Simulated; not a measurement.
# Ba2LaMnO6, PBE +U: a self-consistent calculation at fixed positions

Program: an electronic-structure code (development build), plane waves with its own PAW datasets. The cell is a known structure type with other elements put in, then strained and with its atoms displaced. It was generated, and needn't be a real material.

## Input

Lengths are in Å, energies in eV and positions fractional. Keys for the starting density, mixing and convergence are left out.

```yaml
crystal:
  lattice:
    - [1.711559, 3.044422, 4.965484]
    - [1.74042, -3.155619, 5.023747]
    - [3.580405, 0.030645, -5.040168]
  atoms:
    - { symbol: Ba, position: [0.254568, 0.247824, 0.75302] }
    - { symbol: Ba, position: [0.747286, 0.751773, 0.246] }
    - { symbol: La, position: [0.997618, 0.997004, 0.997323] }
    - { symbol: Mn, position: [0.49922, 0.494629, 0.499092], spin: 4.5 }
    - { symbol: O, position: [0.281482, 0.278005, 0.354691] }
    - { symbol: O, position: [0.719662, 0.723214, 0.650465] }
    - { symbol: O, position: [0.271621, 0.754941, 0.728869] }
    - { symbol: O, position: [0.237947, 0.73005, 0.263979] }
    - { symbol: O, position: [0.728893, 0.245441, 0.277668] }
    - { symbol: O, position: [0.762078, 0.279111, 0.73983] }
kpoints:
  mp_grid: { grid: [4, 4, 4], shift: [0.5, 0.0, 0.0] }
magnetization:
  spin_polarized: true
scf:
  occupations: { method: fermi_dirac }
hamiltonian:
  pseudopotentials: { kind: paw }
  xc: pbe
  hubbard:
    sites: [{ species: Mn, l: d, u_eff: 4.53 }]
    projectors: all-electron-ortho-atomic
basis:
  ecutwfc: 420
```

## Result

- Free energy: -25458.9280 eV per cell, -2545.8928 eV per atom (its zero depends on the PAW datasets)
- Energy extrapolated to zero smearing: -25458.8268 eV per cell
- Valence electrons: 82
- k-points at the start of the run: 32
- Spin: collinear
- Total spin moment of the cell: about 2.2 μB

Electrons near each atom are the smooth valence density's integral over a sphere (radii in Å: Ba 1.40, La 1.40, Mn 1.40, O 0.95). The spheres may overlap, only waves up to 11 Å⁻¹ are summed, and the values aren't ionic charges. The spin moments are the program's own, from other spheres that don't overlap.

| Atom | Electrons | Spin moment, μB |
|---|---|---|
| Ba 1 | 7.34 | 0.00 |
| Ba 2 | 7.34 | 0.00 |
| La 3 | 8.35 | -0.02 |
| Mn 4 | 14.95 | 2.97 |
| O 5 | 5.60 | -0.17 |
| O 6 | 5.58 | -0.20 |
| O 7 | 5.58 | -0.19 |
| O 8 | 5.56 | -0.21 |
| O 9 | 5.58 | -0.19 |
| O 10 | 5.57 | -0.20 |

Eigenvalues of the Hubbard occupation matrices (spin up; spin down):

- Mn 4 3d: 0.59 0.62 0.99 0.99 0.99; 0.08 0.09 0.09 0.25 0.28

Long-wave Fourier components of the smooth valence density, as its integral over the cell times exp(-iG·r), in electrons:

| h k l | d, Å | Re | Im |
|---|---|---|---|
| 0 1 0 | 5.073 | -8.42 | -0.23 |
| 0 0 1 | 5.030 | -14.3 | 0.21 |
| 1 1 -1 | 5.009 | -9.26 | -0.27 |
| 1 0 0 | 4.984 | -8.40 | 0.06 |
| 0 1 -1 | 4.399 | 16.8 | 0.88 |
| 1 0 -1 | 4.356 | 17.1 | 0.13 |
| 1 1 0 | 4.299 | 18.1 | 0.48 |
| 1 -1 0 | 3.099 | 12.7 | -0.63 |
| 1 1 -2 | 3.091 | 10.6 | 0.07 |
| 1 2 -1 | 3.090 | 13.0 | 1.28 |
| 0 1 1 | 3.085 | 15.4 | 0.55 |
| 1 0 1 | 3.059 | 15.4 | 0.26 |
| 2 1 -1 | 3.035 | 12.5 | 0.10 |
| 0 2 -1 | 2.658 | 0.85 | -0.60 |

This state isn't known to be the ground state.
